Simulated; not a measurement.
# Zn4P4Ca2, r2SCAN: a self-consistent calculation at fixed positions

Program: an electronic-structure code (development build), plane waves with its own PAW datasets. The cell is strained, with displaced atoms. It was generated, and needn't be a real material.

## Input

Lengths are in Å, energies in eV and positions fractional. Keys for the starting density, mixing and convergence are left out.

```yaml
crystal:
  lattice:
    - [6.200803, 3.575208, 0.002789]
    - [-2.070474, 3.58134, -0.000383]
    - [2.067849, 3.579076, 6.993914]
  atoms:
    - { symbol: Zn, position: [0.357012, 0.685529, 0.616048] }
    - { symbol: Zn, position: [0.855952, 0.190921, 0.661515] }
    - { symbol: Zn, position: [0.177223, 0.86366, 0.389321] }
    - { symbol: Zn, position: [0.635957, 0.303974, 0.350471] }
    - { symbol: P, position: [0.046953, 0.364507, 0.234058] }
    - { symbol: P, position: [0.56831, 0.815623, 0.23805] }
    - { symbol: P, position: [0.489674, 0.130637, 0.765077] }
    - { symbol: P, position: [0.96914, 0.620397, 0.738771] }
    - { symbol: Ca, position: [0.951276, 0.933636, 0.053992] }
    - { symbol: Ca, position: [0.480547, 0.475107, 0.01226] }
kpoints:
  mp_grid: { grid: [3, 5, 3], shift: [0.0, 0.5, 0.0] }
magnetization:
  spin_polarized: false
scf:
  occupations: { method: fermi_dirac }
  lower_state_search: "off"
hamiltonian:
  pseudopotentials: { kind: paw }
  xc: r2scan
basis:
  ecutwfc: 500
```

## Result

- Free energy: -19988.4616 eV per cell, -1998.8462 eV per atom (its zero depends on the PAW datasets)
- Energy extrapolated to zero smearing: -19988.4614 eV per cell
- Valence electrons: 88
- k-points at the start of the run: 23
- Spin: not polarised

Electrons near each atom are the smooth valence density's integral over a sphere (radii in Å: Zn 1.40, P 1.39, Ca 1.40). The spheres may overlap, only waves up to 11 Å⁻¹ are summed, and the values aren't ionic charges.

| Atom | Electrons |
|---|---|
| Zn 1 | 11.09 |
| Zn 2 | 11.34 |
| Zn 3 | 11.17 |
| Zn 4 | 11.28 |
| P 5 | 4.52 |
| P 6 | 4.79 |
| P 7 | 4.47 |
| P 8 | 4.63 |
| Ca 9 | 8.59 |
| Ca 10 | 8.50 |

Long-wave Fourier components of the smooth valence density, as its integral over the cell times exp(-iG·r), in electrons:

| h k l | d, Å | Re | Im |
|---|---|---|---|
| 0 0 1 | 6.993 | -11.4 | -2.75 |
| 1 0 1 | 6.374 | 0.23 | 7.18 |
| 1 0 0 | 6.370 | -2.53 | 1.01 |
| 0 1 0 | 3.967 | 1.38 | 0.19 |
| 0 1 1 | 3.967 | -2.00 | -2.87 |
| 1 0 2 | 3.908 | -0.15 | -13.2 |
| 1 0 -1 | 3.905 | 1.23 | 3.38 |
| 1 -1 0 | 3.583 | -8.40 | -0.46 |
| 1 1 1 | 3.580 | -12.3 | 7.38 |
| 2 0 1 | 3.579 | -9.50 | 4.53 |
| 0 0 2 | 3.496 | -2.69 | -5.35 |
| 1 -1 1 | 3.190 | 6.06 | -4.49 |
| 1 -1 -1 | 3.188 | 37.4 | 5.51 |
| 2 0 2 | 3.187 | 35.3 | -2.55 |

This state isn't known to be the ground state.
